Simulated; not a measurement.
# Na4HgP2, PBE0: a self-consistent calculation at fixed positions

Program: an electronic-structure code (development build), plane waves with its own PAW datasets. The cell is strained, with displaced atoms. It was generated, and needn't be a real material.

## Input

Lengths are in Å, energies in eV and positions fractional. Keys for the starting density, mixing and convergence are left out.

```yaml
crystal:
  lattice:
    - [5.167484, -0.071716, 0.158415]
    - [-2.64585, 4.542313, -0.154028]
    - [0.309722, -3.150633, 8.702658]
  atoms:
    - { symbol: Na, position: [0.233703, 0.426266, 0.630034] }
    - { symbol: Na, position: [0.783039, 0.584295, 0.376633] }
    - { symbol: Hg, position: [0.044663, 0.047599, 0.021199] }
    - { symbol: P, position: [0.105127, 0.194257, 0.283047] }
    - { symbol: P, position: [0.900253, 0.844253, 0.723546] }
    - { symbol: Na, position: [0.392195, 0.790906, 0.202091] }
    - { symbol: Na, position: [0.603602, 0.201388, 0.788536] }
kpoints:
  mp_grid: { grid: [3, 3, 1], shift: [0, 0, 0] }
magnetization:
  spin_polarized: false
scf:
  occupations: { method: fermi_dirac }
hamiltonian:
  pseudopotentials: { kind: paw }
  xc: pbe0
basis:
  ecutwfc: 420
```

## Result

The hybrid ran on the mesh above. Its free energy and density were then corrected to a 4×4×2 mesh, by adding the change that a PBE run showed between the two meshes.

- Free energy: -21275.6802 eV per cell, -3039.3829 eV per atom (its zero depends on the PAW datasets)
- Valence electrons: 66
- k-points at the start of the run: 5
- Spin: not polarised

Electrons near each atom are the smooth valence density's integral over a sphere (radii in Å: Na 1.40, Hg 1.40, P 1.39). The spheres may overlap, only waves up to 11 Å⁻¹ are summed, and the values aren't ionic charges.

| Atom | Electrons |
|---|---|
| Na 1 | 8.23 |
| Na 2 | 8.22 |
| Hg 3 | 18.72 |
| P 4 | 4.54 |
| P 5 | 4.31 |
| Na 6 | 8.23 |
| Na 7 | 8.24 |

Long-wave Fourier components of the smooth valence density, as its integral over the cell times exp(-iG·r), in electrons:

| h k l | d, Å | Re | Im |
|---|---|---|---|
| 0 0 1 | 8.637 | 9.49 | -2.01 |
| 0 1 -1 | 4.461 | 12.3 | -3.17 |
| 1 -1 0 | 4.408 | 14.6 | 0.95 |
| 1 0 0 | 4.390 | 10.9 | -4.76 |
| 1 -1 1 | 4.370 | 8.97 | -0.99 |
| 0 0 2 | 4.319 | -4.37 | -4.61 |
| 0 1 0 | 4.212 | 8.72 | -4.38 |
| 1 0 -1 | 4.143 | 11.5 | -1.95 |
| 0 1 -2 | 3.755 | 7.08 | 0.30 |
| 1 0 1 | 3.719 | 6.34 | -6.80 |
| 1 -1 -1 | 3.595 | 6.23 | 2.26 |
| 1 -1 2 | 3.534 | 35.8 | -3.92 |
| 0 1 1 | 3.346 | 35.1 | -5.06 |
| 1 0 -2 | 3.307 | 36.5 | -1.05 |

This state isn't known to be the ground state.
